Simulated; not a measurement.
# F6Ba2Ni, PBE: a self-consistent calculation at fixed positions

Program: an electronic-structure code (development build), plane waves with its own PAW datasets. The cell is a known structure type with other elements put in, at an estimated volume. It was generated, and needn't be a real material.

## Input

Lengths are in Å, energies in eV and positions fractional. Keys for the starting density, mixing and convergence are left out.

```yaml
crystal:
  lattice:
    - [-3.059043, 3.059043, 4.323196]
    - [3.059043, -3.059043, 4.323196]
    - [3.059043, 3.059043, -4.323196]
  atoms:
    - { symbol: F, position: [0.199, 0.199, 0.0] }
    - { symbol: F, position: [0.801, 0.801, 0.0] }
    - { symbol: F, position: [0.197, 0.197, 0.394] }
    - { symbol: F, position: [0.197, 0.803, 0.0] }
    - { symbol: F, position: [0.803, 0.803, 0.606] }
    - { symbol: F, position: [0.803, 0.197, 0.0] }
    - { symbol: Ba, position: [0.75, 0.25, 0.5] }
    - { symbol: Ba, position: [0.25, 0.75, 0.5] }
    - { symbol: Ni, position: [0.0, 0.0, 0.0] }
kpoints:
  mp_grid: { grid: [4, 4, 4], shift: [0.0, 0.0, 0.0] }
magnetization:
  spin_polarized: false
scf:
  occupations: { method: gaussian, width: 0.0367 }
  lower_state_search: "off"
hamiltonian:
  pseudopotentials: { kind: paw }
  xc: pbe
basis:
  ecutwfc: 420
```

## Result

- Free energy: -22593.7622 eV per cell, -2510.4180 eV per atom (its zero depends on the PAW datasets)
- Energy extrapolated to zero smearing: -22593.7575 eV per cell
- Valence electrons: 80
- k-points at the start of the run: 13
- Spin: not polarised

Electrons near each atom are the smooth valence density's integral over a sphere (radii in Å: F 0.96, Ba 1.40, Ni 1.38). The spheres may overlap, only waves up to 11 Å⁻¹ are summed, and the values aren't ionic charges.

| Atom | Electrons |
|---|---|
| F 1 | 6.78 |
| F 2 | 6.78 |
| F 3 | 6.79 |
| F 4 | 6.79 |
| F 5 | 6.79 |
| F 6 | 6.79 |
| Ba 7 | 7.29 |
| Ba 8 | 7.29 |
| Ni 9 | 21.60 |

Long-wave Fourier components of the smooth valence density, as its integral over the cell times exp(-iG·r), in electrons:

| h k l | d, Å | Re | Im |
|---|---|---|---|
| 0 1 0 | 4.994 | 28.4 | 0.00 |
| 0 1 -1 | 4.994 | 28.4 | 0.00 |
| 1 0 0 | 4.994 | 28.4 | 0.00 |
| 1 0 -1 | 4.994 | 28.4 | 0.00 |
| 0 0 1 | 4.326 | 19.6 | 0.00 |
| 1 -1 0 | 4.326 | 19.6 | 0.00 |
| 1 1 -1 | 4.323 | 19.4 | 0.00 |
| 1 -1 1 | 3.059 | 14.3 | 0.00 |
| 1 -1 -1 | 3.059 | 14.3 | 0.00 |
| 0 2 -1 | 3.058 | 14.1 | 0.00 |
| 1 1 0 | 3.058 | 14.1 | 0.00 |
| 1 1 -2 | 3.058 | 14.1 | 0.00 |
| 2 0 -1 | 3.058 | 14.1 | 0.00 |
| 0 1 1 | 2.609 | 10.5 | 0.00 |

This state isn't known to be the ground state.
